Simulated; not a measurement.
# P6Zn6Pr2, PBE: a self-consistent calculation at fixed positions

Program: an electronic-structure code (development build), plane waves with its own PAW datasets. The cell is strained, with displaced atoms. It was generated, and needn't be a real material.

## Input

Lengths are in Å, energies in eV and positions fractional. Keys for the starting density, mixing and convergence are left out.

```yaml
crystal:
  lattice:
    - [2.05779, 3.550828, 0.003185]
    - [-2.00638, 3.521146, -0.003645]
    - [0.033732, -0.001311, 20.377595]
  atoms:
    - { symbol: P, position: [0.34542, 0.342806, 0.588247] }
    - { symbol: P, position: [0.662757, 0.664888, 0.08482] }
    - { symbol: P, position: [0.366529, 0.318226, 0.915198] }
    - { symbol: P, position: [0.626634, 0.685958, 0.415203] }
    - { symbol: Zn, position: [0.363035, 0.318005, 0.132751] }
    - { symbol: Zn, position: [0.669614, 0.703964, 0.626045] }
    - { symbol: Zn, position: [0.28993, 0.362128, 0.371869] }
    - { symbol: Zn, position: [0.675852, 0.66508, 0.865161] }
    - { symbol: Zn, position: [0.331297, 0.340903, 0.747329] }
    - { symbol: Zn, position: [0.672184, 0.651234, 0.250054] }
    - { symbol: P, position: [0.337378, 0.355568, 0.254818] }
    - { symbol: P, position: [0.679602, 0.658416, 0.748664] }
    - { symbol: Pr, position: [0.001167, 0.014468, 0.994402] }
    - { symbol: Pr, position: [0.990886, 0.02114, 0.496905] }
kpoints:
  mp_grid: { grid: [5, 5, 1], shift: [0.5, 0.0, 0.5] }
magnetization:
  spin_polarized: false
scf:
  occupations: { method: fermi_dirac, width: 0.0766 }
  lower_state_search: "off"
hamiltonian:
  pseudopotentials: { kind: paw }
  xc: pbe
basis:
  ecutwfc: 420
```

## Result

- Free energy: -38324.4870 eV per cell, -2737.4634 eV per atom (its zero depends on the PAW datasets)
- Energy extrapolated to zero smearing: -38324.1738 eV per cell
- Valence electrons: 128
- k-points at the start of the run: 13
- Spin: not polarised

Electrons near each atom are the smooth valence density's integral over a sphere (radii in Å: P 1.39, Zn 1.40, Pr 1.40). The spheres may overlap, only waves up to 11 Å⁻¹ are summed, and the values aren't ionic charges.

| Atom | Electrons |
|---|---|
| P 1 | 4.56 |
| P 2 | 4.51 |
| P 3 | 4.59 |
| P 4 | 4.60 |
| Zn 5 | 11.17 |
| Zn 6 | 11.26 |
| Zn 7 | 11.27 |
| Zn 8 | 11.23 |
| Zn 9 | 11.35 |
| Zn 10 | 11.36 |
| P 11 | 4.69 |
| P 12 | 4.67 |
| Pr 13 | 10.44 |
| Pr 14 | 10.42 |

Long-wave Fourier components of the smooth valence density, as its integral over the cell times exp(-iG·r), in electrons:

| h k l | d, Å | Re | Im |
|---|---|---|---|
| 0 0 1 | 20.378 | -1.07 | 0.29 |
| 0 0 2 | 10.189 | -2.96 | 0.98 |
| 0 0 3 | 6.793 | -0.48 | 0.44 |
| 0 0 4 | 5.094 | -2.22 | 1.51 |
| 0 0 5 | 4.075 | 1.94 | 0.44 |
| 1 0 0 | 3.546 | -20.2 | 0.94 |
| 1 1 0 | 3.536 | -21.2 | 0.53 |
| 0 1 0 | 3.502 | -20.8 | -0.24 |
| 1 0 1 | 3.495 | -9.33 | 1.40 |
| 1 0 -1 | 3.492 | 5.83 | 1.51 |
| 1 1 -1 | 3.484 | -3.27 | 1.71 |
| 1 1 1 | 3.484 | 7.57 | -2.42 |
| 0 1 -1 | 3.453 | 8.12 | -3.79 |
| 0 1 1 | 3.449 | -7.12 | 0.71 |

This state isn't known to be the ground state.
